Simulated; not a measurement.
# O8Ni2AuP2, BLYP: a self-consistent calculation at fixed positions

Program: an electronic-structure code (development build), plane waves with its own PAW datasets. The cell is a known structure type with other elements put in, at an estimated volume. It was generated, and needn't be a real material.

## Input

Lengths are in Å, energies in eV and positions fractional. Keys for the starting density, mixing and convergence are left out.

```yaml
crystal:
  lattice:
    - [2.27879068, 3.94697879, 0.0]
    - [-2.27879068, 3.94697879, 0.0]
    - [0.0, -2.63131919, 7.36587753]
  atoms:
    - { symbol: O, position: [0.56087, 0.24037, 0.65541] }
    - { symbol: O, position: [0.85417, 0.56087, 0.65541] }
    - { symbol: O, position: [0.24037, 0.85417, 0.65541] }
    - { symbol: O, position: [0.43913, 0.75963, 0.34459] }
    - { symbol: O, position: [0.14583, 0.43913, 0.34459] }
    - { symbol: O, position: [0.75963, 0.14583, 0.34459] }
    - { symbol: Ni, position: [0.16894, 0.16894, 0.50682] }
    - { symbol: Ni, position: [0.83106, 0.83106, 0.49318] }
    - { symbol: Au, position: [0.0, 0.0, 0.0] }
    - { symbol: P, position: [0.57333, 0.57343, 0.72009] }
    - { symbol: P, position: [0.42667, 0.42657, 0.27991] }
    - { symbol: O, position: [0.63793, 0.63803, 0.91389] }
    - { symbol: O, position: [0.36207, 0.36197, 0.08611] }
kpoints:
  mp_grid: { grid: [5, 5, 3], shift: [0.5, 0.5, 0.0] }
magnetization:
  spin_polarized: false
scf:
  occupations: { method: fermi_dirac }
  lower_state_search: "off"
hamiltonian:
  pseudopotentials: { kind: paw }
  xc: blyp
basis:
  ecutwfc: 420
```

## Result

- Free energy: -30939.8543 eV per cell, -2379.9888 eV per atom (its zero depends on the PAW datasets)
- Energy extrapolated to zero smearing: -30939.7139 eV per cell
- Valence electrons: 113
- k-points at the start of the run: 38
- Spin: not polarised

Electrons near each atom are the smooth valence density's integral over a sphere (radii in Å: O 0.95, Ni 1.38, Au 1.40, P 1.39). The spheres may overlap, only waves up to 11 Å⁻¹ are summed, and the values aren't ionic charges.

| Atom | Electrons |
|---|---|
| O 1 | 6.04 |
| O 2 | 6.04 |
| O 3 | 6.04 |
| O 4 | 6.04 |
| O 5 | 6.04 |
| O 6 | 6.04 |
| Ni 7 | 18.44 |
| Ni 8 | 18.44 |
| Au 9 | 17.43 |
| P 10 | 11.48 |
| P 11 | 11.48 |
| O 12 | 5.95 |
| O 13 | 5.95 |

Long-wave Fourier components of the smooth valence density, as its integral over the cell times exp(-iG·r), in electrons:

| h k l | d, Å | Re | Im |
|---|---|---|---|
| 0 0 1 | 7.366 | -27.2 | 0.00 |
| 0 1 0 | 3.885 | 15.0 | 0.00 |
| 1 0 0 | 3.885 | 15.0 | 0.00 |
| 1 1 -1 | 3.885 | 15.0 | 0.00 |
| 0 1 -1 | 3.717 | 2.23 | 0.00 |
| 1 0 -1 | 3.717 | 2.22 | 0.00 |
| 1 1 0 | 3.717 | 2.22 | 0.00 |
| 0 0 2 | 3.683 | 32.1 | 0.00 |
| 0 1 1 | 3.212 | -9.89 | 0.00 |
| 1 0 1 | 3.212 | -9.88 | 0.00 |
| 1 1 -2 | 3.212 | -9.88 | 0.00 |
| 0 1 -2 | 2.944 | 31.3 | 0.00 |
| 1 0 -2 | 2.944 | 31.3 | 0.00 |
| 1 1 1 | 2.944 | 31.3 | 0.00 |

This state isn't known to be the ground state.
